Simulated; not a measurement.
# H2Hg2O8, PBE: a self-consistent calculation at fixed positions

Program: an electronic-structure code (development build), plane waves with its own PAW datasets. The cell is a known structure type with other elements put in, then strained and with its atoms displaced. It was generated, and needn't be a real material.

## Input

Lengths are in Å, energies in eV and positions fractional. Keys for the starting density, mixing and convergence are left out.

```yaml
crystal:
  lattice:
    - [-0.000468, 5.810421, -0.039907]
    - [5.310899, -2.905654, 0.047787]
    - [1.869094, 0.031257, -4.460155]
  atoms:
    - { symbol: H, position: [0.182527, 0.991559, 0.769405] }
    - { symbol: H, position: [0.802774, 0.980628, 0.258438] }
    - { symbol: Hg, position: [0.495373, 0.49872, 0.005404] }
    - { symbol: Hg, position: [0.006228, 0.492937, 0.512402] }
    - { symbol: O, position: [0.179179, 0.203725, 0.960625] }
    - { symbol: O, position: [0.995652, 0.801116, 0.548235] }
    - { symbol: O, position: [0.804988, 0.792125, 0.030007] }
    - { symbol: O, position: [0.020179, 0.191733, 0.464092] }
    - { symbol: O, position: [0.487047, 0.234709, 0.534524] }
    - { symbol: O, position: [0.251791, 0.770712, 0.974371] }
    - { symbol: O, position: [0.499204, 0.773528, 0.470087] }
    - { symbol: O, position: [0.758968, 0.229677, 0.025677] }
kpoints:
  mp_grid: { grid: [4, 4, 4], shift: [0.5, 0.0, 0.5] }
magnetization:
  spin_polarized: false
scf:
  occupations: { method: fermi_dirac }
  lower_state_search: "off"
hamiltonian:
  pseudopotentials: { kind: paw }
  xc: pbe
basis:
  ecutwfc: 420
```

## Result

- Free energy: -32164.2495 eV per cell, -2680.3541 eV per atom (its zero depends on the PAW datasets)
- Energy extrapolated to zero smearing: -32163.9714 eV per cell
- Valence electrons: 90
- k-points at the start of the run: 32
- Spin: not polarised

Electrons near each atom are the smooth valence density's integral over a sphere (radii in Å: H 0.66, Hg 1.40, O 0.95). The spheres may overlap, only waves up to 11 Å⁻¹ are summed, and the values aren't ionic charges.

| Atom | Electrons |
|---|---|
| H 1 | 0.37 |
| H 2 | 0.36 |
| Hg 3 | 18.85 |
| Hg 4 | 18.69 |
| O 5 | 5.40 |
| O 6 | 5.38 |
| O 7 | 5.45 |
| O 8 | 5.38 |
| O 9 | 5.21 |
| O 10 | 5.23 |
| O 11 | 5.23 |
| O 12 | 5.22 |

Long-wave Fourier components of the smooth valence density, as its integral over the cell times exp(-iG·r), in electrons:

| h k l | d, Å | Re | Im |
|---|---|---|---|
| 1 -1 0 | 5.012 | 4.10 | 2.04 |
| 1 0 0 | 4.988 | 4.80 | -1.88 |
| 0 1 0 | 4.909 | -21.9 | -0.63 |
| 0 0 1 | 4.470 | 0.28 | 1.51 |
| 0 1 1 | 4.197 | -0.40 | 0.15 |
| 1 0 1 | 3.732 | -20.1 | 3.19 |
| 1 -1 -1 | 3.688 | 20.1 | 1.14 |
| 1 -1 1 | 3.069 | 26.8 | -1.20 |
| 1 0 -1 | 3.033 | -25.1 | -0.72 |
| 2 -1 0 | 2.905 | -17.5 | 0.87 |
| 1 1 1 | 2.882 | 23.1 | -1.26 |
| 1 -2 -1 | 2.870 | -26.3 | -1.06 |
| 1 -2 0 | 2.858 | 1.35 | -0.28 |
| 1 1 0 | 2.845 | 2.82 | -0.37 |

This state isn't known to be the ground state.
